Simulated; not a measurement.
# Cu2F4, PBE +U: a self-consistent calculation at fixed positions

Program: an electronic-structure code (development build), plane waves with its own PAW datasets. The cell is a known structure type with other elements put in, at an estimated volume. It was generated, and needn't be a real material.

## Input

Lengths are in Å, energies in eV and positions fractional. Keys for the starting density, mixing and convergence are left out.

```yaml
crystal:
  lattice:
    - [4.82659036, 0.0, 0.0]
    - [0.0, 4.82659036, 0.0]
    - [0.0, 0.0, 3.17276726]
  atoms:
    - { symbol: Cu, position: [0.0, 0.0, 0.0], spin: 1.0 }
    - { symbol: Cu, position: [0.5, 0.5, 0.5], spin: 1.0 }
    - { symbol: F, position: [0.304, 0.304, 0.0] }
    - { symbol: F, position: [0.696, 0.696, 0.0] }
    - { symbol: F, position: [0.804, 0.196, 0.5] }
    - { symbol: F, position: [0.196, 0.804, 0.5] }
kpoints:
  mp_grid: { grid: [4, 4, 6], shift: [0.0, 0.0, 0.0] }
magnetization:
  spin_polarized: true
scf:
  occupations: { method: gaussian, width: 0.0227 }
  lower_state_search: full
hamiltonian:
  pseudopotentials: { kind: paw }
  xc: pbe
  hubbard:
    projectors: all-electron-ortho-atomic
    sites: [{ species: Cu, l: d, u_eff: 5.58 }]
basis:
  ecutwfc: 420
```

## Result

- Free energy: -16479.7784 eV per cell, -2746.6297 eV per atom (its zero depends on the PAW datasets)
- Energy extrapolated to zero smearing: -16479.7784 eV per cell
- Valence electrons: 66
- k-points at the start of the run: 52 (the crystal's symmetry wasn't imposed)
- Spin: collinear
- Total spin moment of the cell: about 0.0 μB

Electrons near each atom are the smooth valence density's integral over a sphere (radii in Å: Cu 1.40, F 0.96). The spheres may overlap, only waves up to 11 Å⁻¹ are summed, and the values aren't ionic charges. The spin moments are the program's own, from other spheres that don't overlap.

| Atom | Electrons | Spin moment, μB |
|---|---|---|
| Cu 1 | 18.37 | -0.82 |
| Cu 2 | 18.37 | 0.82 |
| F 3 | 6.71 | -0.03 |
| F 4 | 6.71 | -0.03 |
| F 5 | 6.71 | 0.03 |
| F 6 | 6.71 | 0.03 |

Long-wave Fourier components of the smooth valence density, as its integral over the cell times exp(-iG·r), in electrons:

| h k l | d, Å | Re | Im |
|---|---|---|---|
| 1 1 0 | 3.413 | 32.6 | 0.00 |
| 1 -1 0 | 3.413 | 32.6 | 0.00 |
| 0 1 1 | 2.651 | 20.3 | 0.00 |
| 0 1 -1 | 2.651 | 20.3 | 0.00 |
| 1 0 1 | 2.651 | 20.3 | 0.00 |
| 1 0 -1 | 2.651 | 20.3 | 0.00 |
| 0 2 0 | 2.413 | 11.1 | 0.00 |
| 2 0 0 | 2.413 | 11.1 | 0.00 |
| 1 1 1 | 2.324 | -16.3 | 0.00 |
| 1 1 -1 | 2.324 | -16.3 | 0.00 |
| 1 -1 1 | 2.324 | 16.3 | 0.00 |
| 1 -1 -1 | 2.324 | 16.3 | 0.00 |
| 1 2 0 | 2.159 | 10.3 | 0.00 |
| 1 -2 0 | 2.159 | -10.3 | 0.00 |

This state isn't known to be the ground state.
